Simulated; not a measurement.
# Ba2O6Ti2, PBE: a self-consistent calculation at fixed positions

Program: an electronic-structure code (development build), plane waves with its own PAW datasets. The cell matches entry 4124842 of the Crystallography Open Database, at 0.977 times its volume per atom.

## Input

Lengths are in Å, energies in eV and positions fractional. Keys for the starting density, mixing and convergence are left out.

```yaml
crystal:
  lattice:
    - [4.00288932, 0.0, 4.00288932]
    - [0.0, 4.00288932, 0.0]
    - [4.00288932, 0.0, -4.00288932]
  atoms:
    - { symbol: Ba, position: [0.0, 0.0, 0.0] }
    - { symbol: Ba, position: [0.5, 0.0, 0.5] }
    - { symbol: O, position: [0.25, 0.5, 0.25] }
    - { symbol: O, position: [0.75, 0.5, 0.75] }
    - { symbol: O, position: [0.25, 0.5, 0.75] }
    - { symbol: O, position: [0.75, 0.5, 0.25] }
    - { symbol: O, position: [0.0, 0.0, 0.5] }
    - { symbol: O, position: [0.5, 0.0, 0.0] }
    - { symbol: Ti, position: [0.0, 0.5, 0.5] }
    - { symbol: Ti, position: [0.5, 0.5, 0.0] }
kpoints:
  mp_grid: { grid: [3, 5, 3], shift: [0.0, 0.5, 0.0] }
magnetization:
  spin_polarized: false
scf:
  occupations: { method: gaussian, width: 0.2695 }
hamiltonian:
  pseudopotentials: { kind: paw }
  xc: pbe
basis:
  ecutwfc: 420
```

## Result

- Free energy: -20319.1175 eV per cell, -2031.9117 eV per atom (its zero depends on the PAW datasets)
- Energy extrapolated to zero smearing: -20319.1175 eV per cell
- Valence electrons: 80
- k-points at the start of the run: 9
- Spin: not polarised

Electrons near each atom are the smooth valence density's integral over a sphere (radii in Å: Ba 1.40, O 0.95, Ti 1.40). The spheres may overlap, only waves up to 11 Å⁻¹ are summed, and the values aren't ionic charges.

| Atom | Electrons |
|---|---|
| Ba 1 | 7.46 |
| Ba 2 | 7.46 |
| O 3 | 5.70 |
| O 4 | 5.70 |
| O 5 | 5.70 |
| O 6 | 5.70 |
| O 7 | 5.70 |
| O 8 | 5.70 |
| Ti 9 | 11.68 |
| Ti 10 | 11.68 |

Long-wave Fourier components of the smooth valence density, as its integral over the cell times exp(-iG·r), in electrons:

| h k l | d, Å | Re | Im |
|---|---|---|---|
| 0 1 0 | 4.003 | -17.0 | 0.00 |
| 1 0 1 | 4.003 | -17.0 | 0.00 |
| 1 0 -1 | 4.003 | -17.0 | 0.00 |
| 0 0 2 | 2.830 | 11.1 | 0.00 |
| 1 1 1 | 2.830 | 11.1 | 0.00 |
| 1 1 -1 | 2.830 | 11.1 | 0.00 |
| 1 -1 1 | 2.830 | 11.1 | 0.00 |
| 1 -1 -1 | 2.830 | 11.1 | 0.00 |
| 2 0 0 | 2.830 | 11.1 | 0.00 |
| 0 1 2 | 2.311 | 14.1 | 0.00 |
| 0 1 -2 | 2.311 | 14.1 | 0.00 |
| 2 1 0 | 2.311 | 14.1 | 0.00 |
| 2 -1 0 | 2.311 | 14.1 | 0.00 |
| 0 2 0 | 2.001 | 29.6 | 0.00 |

This state isn't known to be the ground state.
